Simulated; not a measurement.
# BeC2N2, a composed functional: a self-consistent calculation at fixed positions

Program: an electronic-structure code (development build), plane waves with its own PAW datasets. The system is an isolated atom, molecule or cluster in a periodic box.

## Input

Lengths are in Å, energies in eV and positions fractional. Keys for the starting density, mixing and convergence are left out.

```yaml
crystal:
  lattice:
    - [16.284757, 0.0, 0.0]
    - [0.0, 12.7438, 0.0]
    - [0.0, 0.0, 12.964553]
  atoms:
    - { symbol: Be, position: [0.502367969, 0.501562867, 0.498027707] }
    - { symbol: C, position: [0.595517075, 0.465293564, 0.535640319] }
    - { symbol: "N", position: [0.65486622, 0.44103171, 0.566477925] }
    - { symbol: C, position: [0.41248462, 0.537475335, 0.460049605] }
    - { symbol: "N", position: [0.34513378, 0.55896829, 0.433522075] }
kpoints:
  mp_grid: { grid: [1, 1, 1], shift: [0.0, 0.0, 0.0] }
magnetization:
  spin_polarized: false
scf:
  occupations: { method: gaussian, width: 0.0327 }
  lower_state_search: "off"
hamiltonian:
  pseudopotentials: { kind: paw }
  xc: { exchange: { b88: 0.75, rpbe: 0.25 }, correlation: lyp }
basis:
  ecutwfc: 420
```

## Result

- Free energy: -1366.2071 eV per cell, -273.2414 eV per atom (its zero depends on the PAW datasets)
- Energy extrapolated to zero smearing: -1366.2071 eV per cell
- Valence electrons: 20
- k-points at the start of the run: 1
- Spin: not polarised

Electrons near each atom are the smooth valence density's integral over a sphere (radii in Å: Be 1.31, C 1.06, N 1.02). The spheres may overlap, only waves up to 11 Å⁻¹ are summed, and the values aren't ionic charges.

| Atom | Electrons |
|---|---|
| Be 1 | 2.44 |
| C 2 | 5.00 |
| N 3 | 5.38 |
| C 4 | 4.66 |
| N 5 | 5.12 |

Long-wave Fourier components of the smooth valence density, as its integral over the cell times exp(-iG·r), in electrons:

| h k l | d, Å | Re | Im |
|---|---|---|---|
| 1 0 0 | 16.285 | -13.8 | 0.21 |
| 0 0 1 | 12.965 | -18.3 | -0.11 |
| 0 1 0 | 12.744 | -18.5 | 0.07 |
| 1 0 1 | 10.143 | 8.32 | -0.09 |
| 1 0 -1 | 10.143 | 17.1 | -0.33 |
| 1 1 0 | 10.036 | 16.8 | -0.29 |
| 1 -1 0 | 10.036 | 8.84 | -0.12 |
| 0 1 1 | 9.088 | 18.8 | 0.04 |
| 0 1 -1 | 9.088 | 15.0 | -0.16 |
| 2 0 0 | 8.142 | 0.63 | -0.21 |
| 1 1 1 | 7.936 | -12.5 | 0.17 |
| 1 1 -1 | 7.936 | -18.2 | 0.40 |
| 1 -1 1 | 7.936 | -3.09 | 0.02 |
| 1 -1 -1 | 7.936 | -13.4 | 0.24 |

This state isn't known to be the ground state.
